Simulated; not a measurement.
# BiS, a composed functional: a self-consistent calculation at fixed positions

Program: an electronic-structure code (development build), plane waves with its own PAW datasets. The system is an isolated atom, molecule or cluster in a periodic box.

## Input

Lengths are in Å, energies in eV and positions fractional. Keys for the starting density, mixing and convergence are left out.

```yaml
crystal:
  lattice:
    - [9.032, 0.0, 0.0]
    - [0.0, 10.832101, 0.0]
    - [0.0, 0.0, 13.246828]
  atoms:
    - { symbol: Bi, position: [0.404328, 0.518596, 0.872962] }
    - { symbol: S, position: [0.38523, 0.741175, 0.969231] }
kpoints:
  mp_grid: { grid: [1, 1, 1], shift: [0.0, 0.0, 0.0] }
magnetization:
  spin_polarized: false
scf:
  occupations: { method: fermi_dirac, width: 0.0712 }
  lower_state_search: "off"
hamiltonian:
  pseudopotentials: { kind: paw }
  xc: { exchange: r2scan, correlation: pbe }
basis:
  ecutwfc: 500
```

## Result

- Free energy: -13311.5976 eV per cell, -6655.7988 eV per atom (its zero depends on the PAW datasets)
- Energy extrapolated to zero smearing: -13311.5175 eV per cell
- Valence electrons: 21
- k-points at the start of the run: 1
- Spin: not polarised

Electrons near each atom are the smooth valence density's integral over a sphere (radii in Å: Bi 1.40, S 1.32). The spheres may overlap, only waves up to 11 Å⁻¹ are summed, and the values aren't ionic charges.

| Atom | Electrons |
|---|---|
| Bi 1 | 12.58 |
| S 2 | 4.94 |

Long-wave Fourier components of the smooth valence density, as its integral over the cell times exp(-iG·r), in electrons:

| h k l | d, Å | Re | Im |
|---|---|---|---|
| 0 0 1 | 13.247 | 15.8 | 11.3 |
| 0 1 0 | 10.832 | -14.1 | 7.56 |
| 1 0 0 | 9.032 | -15.4 | -11.4 |
| 0 1 1 | 8.386 | -11.9 | -2.90 |
| 0 1 -1 | 8.386 | -7.37 | 16.1 |
| 1 0 1 | 7.463 | -5.53 | -17.1 |
| 1 0 -1 | 7.463 | -17.5 | -0.18 |
| 1 1 0 | 6.937 | 15.1 | 2.17 |
| 1 -1 0 | 6.937 | 6.37 | 12.7 |
| 0 0 2 | 6.623 | 4.52 | 14.6 |
| 1 1 1 | 6.145 | 7.77 | 9.02 |
| 1 1 -1 | 6.145 | 14.5 | -8.03 |
| 1 -1 1 | 6.145 | -3.15 | 15.7 |
| 1 -1 -1 | 6.145 | 10.1 | 3.61 |

This state isn't known to be the ground state.
